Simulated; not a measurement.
# U, a composed functional: a self-consistent calculation at fixed positions

Program: an electronic-structure code (development build), plane waves with its own PAW datasets. The cell is a known structure type with other elements put in, at an estimated volume. It was generated, and needn't be a real material.

## Input

Lengths are in Å, energies in eV and positions fractional. Keys for the starting density, mixing and convergence are left out.

```yaml
crystal:
  lattice:
    - [-1.92674, 1.92674, 1.92674]
    - [1.92674, -1.92674, 1.92674]
    - [1.92674, 1.92674, -1.92674]
  atoms:
    - { symbol: U, position: [0.0, 0.0, 0.0], spin: 2.0 }
kpoints:
  mp_grid: { grid: [4, 4, 4], shift: [0, 0, 0] }
magnetization:
  spin_polarized: true
scf:
  occupations: { method: fermi_dirac }
hamiltonian:
  pseudopotentials: { kind: paw }
  xc:
    exchange: pbe
    correlation: pbe
    exx: { coeff: 0.183, omega: 0.149 }
basis:
  ecutwfc: 420
```

## Result

The hybrid ran on the mesh above. Its free energy and density were then corrected to a 7×7×7 mesh, by adding the change that a PBE run showed between the two meshes.

- Free energy: -14089.2110 eV per cell, -14089.2110 eV per atom (its zero depends on the PAW datasets)
- Valence electrons: 14
- Spin: collinear
- Total spin moment of the cell: about 2.8 μB

Electrons near each atom are the smooth valence density's integral over a sphere (radii in Å: U 1.40). The spheres may overlap, only waves up to 11 Å⁻¹ are summed, and the values aren't ionic charges. The spin moments are the program's own, from other spheres that don't overlap.

| Atom | Electrons | Spin moment, μB |
|---|---|---|
| U 1 | 10.95 | 2.59 |

Long-wave Fourier components of the smooth valence density, as the integral over the cell of the density times exp(-iG·r), in electrons:

| h k l | d, Å | Re | Im |
|---|---|---|---|
| 0 0 1 | 2.725 | 4.50 | 0.00 |
| 0 1 0 | 2.725 | 4.51 | 0.00 |
| 0 1 -1 | 2.725 | 4.51 | 0.00 |
| 1 0 0 | 2.725 | 4.50 | 0.00 |
| 1 0 -1 | 2.725 | 4.50 | 0.00 |
| 1 -1 0 | 2.725 | 4.51 | 0.00 |
| 1 1 -1 | 1.927 | 1.77 | 0.00 |
| 1 -1 1 | 1.927 | 1.77 | 0.00 |
| 1 -1 -1 | 1.927 | 1.77 | 0.00 |
| 0 1 1 | 1.573 | 0.48 | 0.00 |
| 0 1 -2 | 1.573 | 0.48 | 0.00 |
| 0 2 -1 | 1.573 | 0.60 | 0.00 |
| 1 0 1 | 1.573 | 0.52 | 0.00 |
| 1 0 -2 | 1.573 | 0.52 | 0.00 |

This state isn't known to be the ground state. The atoms' spin moments are those before the correction to the finer mesh. An open f shell has many self-consistent states, and a run often ends in a higher one.
